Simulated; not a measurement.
# SnNbW, PBE: a self-consistent calculation at fixed positions

Program: an electronic-structure code (development build), plane waves with its own PAW datasets. The cell is a known structure type with other elements put in, then strained and with its atoms displaced. It was generated, and needn't be a real material.

## Input

Lengths are in Å, energies in eV and positions fractional. Keys for the starting density, mixing and convergence are left out.

```yaml
crystal:
  lattice:
    - [-0.098871, 3.141966, 3.131984]
    - [3.174535, -0.072014, 3.105127]
    - [3.072473, 3.013047, 0.030048]
  atoms:
    - { symbol: Sn, position: [0.265107, 0.258756, 0.236855] }
    - { symbol: Nb, position: [0.995331, 0.007671, 0.014063] }
    - { symbol: W, position: [0.494781, 0.512249, 0.495251] }
kpoints:
  mp_grid: { grid: [5, 5, 5], shift: [0.5, 0.0, 0.5] }
magnetization:
  spin_polarized: false
scf:
  occupations: { method: methfessel_paxton, width: 0.1474 }
  lower_state_search: "off"
hamiltonian:
  pseudopotentials: { kind: paw }
  xc: pbe
basis:
  ecutwfc: 420
```

## Result

- Free energy: -20957.9275 eV per cell, -6985.9758 eV per atom (its zero depends on the PAW datasets)
- Energy extrapolated to zero smearing: -20957.9285 eV per cell
- Valence electrons: 41
- k-points at the start of the run: 63
- Spin: not polarised

Electrons near each atom are the smooth valence density's integral over a sphere (radii in Å: Sn 1.40, Nb 1.40, W 1.40). The spheres may overlap, only waves up to 11 Å⁻¹ are summed, and the values aren't ionic charges.

| Atom | Electrons |
|---|---|
| Sn 1 | 12.94 |
| Nb 2 | 11.36 |
| W 3 | 12.38 |

Long-wave Fourier components of the smooth valence density, as its integral over the cell times exp(-iG·r), in electrons:

| h k l | d, Å | Re | Im |
|---|---|---|---|
| 1 0 0 | 3.710 | -1.64 | -9.60 |
| 0 1 0 | 3.667 | -1.22 | -9.20 |
| 1 1 1 | 3.559 | -0.11 | 8.52 |
| 0 0 1 | 3.513 | 0.06 | -10.1 |
| 0 1 1 | 3.168 | 6.27 | -1.59 |
| 1 0 1 | 3.108 | 6.13 | 0.17 |
| 1 1 0 | 3.103 | 6.24 | 0.81 |
| 1 -1 0 | 2.293 | 15.9 | 0.67 |
| 1 2 1 | 2.219 | 15.0 | -1.84 |
| 2 1 1 | 2.216 | 15.0 | -1.22 |
| 1 0 -1 | 2.215 | 15.0 | -0.51 |
| 0 1 -1 | 2.176 | 14.6 | -1.11 |
| 1 1 2 | 2.151 | 14.3 | -0.66 |
| 1 -1 -1 | 1.940 | 0.42 | 5.13 |

This state isn't known to be the ground state.
